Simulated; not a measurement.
# Ti2O2Ga2, a composed functional: a self-consistent calculation at fixed positions

Program: an electronic-structure code (development build), plane waves with its own PAW datasets. The cell is a known structure type with other elements put in, at an estimated volume. It was generated, and needn't be a real material.

## Input

Lengths are in Å, energies in eV and positions fractional. Keys for the starting density, mixing and convergence are left out.

```yaml
crystal:
  lattice:
    - [3.416474, 0.0, 0.0]
    - [0.0, 3.145827, 0.0]
    - [0.0, 0.0, 7.69451]
  atoms:
    - { symbol: Ti, position: [0.25, 0.75, 0.1108] }
    - { symbol: Ti, position: [0.75, 0.25, 0.8892] }
    - { symbol: O, position: [0.25, 0.25, 0.945] }
    - { symbol: O, position: [0.75, 0.75, 0.055] }
    - { symbol: Ga, position: [0.25, 0.25, 0.328] }
    - { symbol: Ga, position: [0.75, 0.75, 0.672] }
kpoints:
  mp_grid: { grid: [3, 4, 2], shift: [0, 0, 0] }
magnetization:
  spin_polarized: false
scf:
  occupations: { method: fermi_dirac }
hamiltonian:
  pseudopotentials: { kind: paw }
  xc:
    exchange: pbe
    correlation: pbe
    exx: [{ coeff: 0.291, omega: 0.929 }, { coeff: 0.09 }]
total_charge: -2
basis:
  ecutwfc: 420
```

## Result

The hybrid ran on the mesh above. Its free energy and density were then corrected to a 5×6×3 mesh, by adding the change that a PBE run showed between the two meshes.

- Free energy: -13673.8099 eV per cell, -2278.9683 eV per atom (its zero depends on the PAW datasets)
- Valence electrons: 64
- k-points at the start of the run: 12
- Spin: not polarised

Electrons near each atom are the smooth valence density's integral over a sphere (radii in Å: Ti 1.40, O 0.95, Ga 1.40). The spheres may overlap, only waves up to 11 Å⁻¹ are summed, and the values aren't ionic charges.

| Atom | Electrons |
|---|---|
| Ti 1 | 13.05 |
| Ti 2 | 13.05 |
| O 3 | 6.14 |
| O 4 | 6.14 |
| Ga 5 | 12.44 |
| Ga 6 | 12.44 |

Long-wave Fourier components of the smooth valence density, as its integral over the cell times exp(-iG·r), in electrons:

| h k l | d, Å | Re | Im |
|---|---|---|---|
| 0 0 1 | 7.694 | 16.1 | 0.00 |
| 0 0 2 | 3.847 | -0.94 | 0.00 |
| 1 0 1 | 3.123 | -23.2 | 0.00 |
| 1 0 -1 | 3.123 | 23.2 | 0.00 |
| 0 1 1 | 2.912 | -3.59 | 0.00 |
| 0 1 -1 | 2.912 | 3.59 | 0.00 |
| 0 0 3 | 2.565 | 14.3 | 0.00 |
| 1 0 2 | 2.555 | 6.06 | 0.00 |
| 1 0 -2 | 2.555 | -6.06 | 0.00 |
| 0 1 2 | 2.435 | 30.0 | 0.00 |
| 0 1 -2 | 2.435 | -30.0 | 0.00 |
| 1 1 0 | 2.314 | -11.1 | 0.00 |
| 1 -1 0 | 2.314 | 11.1 | 0.00 |
| 1 1 1 | 2.216 | 8.78 | 0.00 |

This state isn't known to be the ground state.
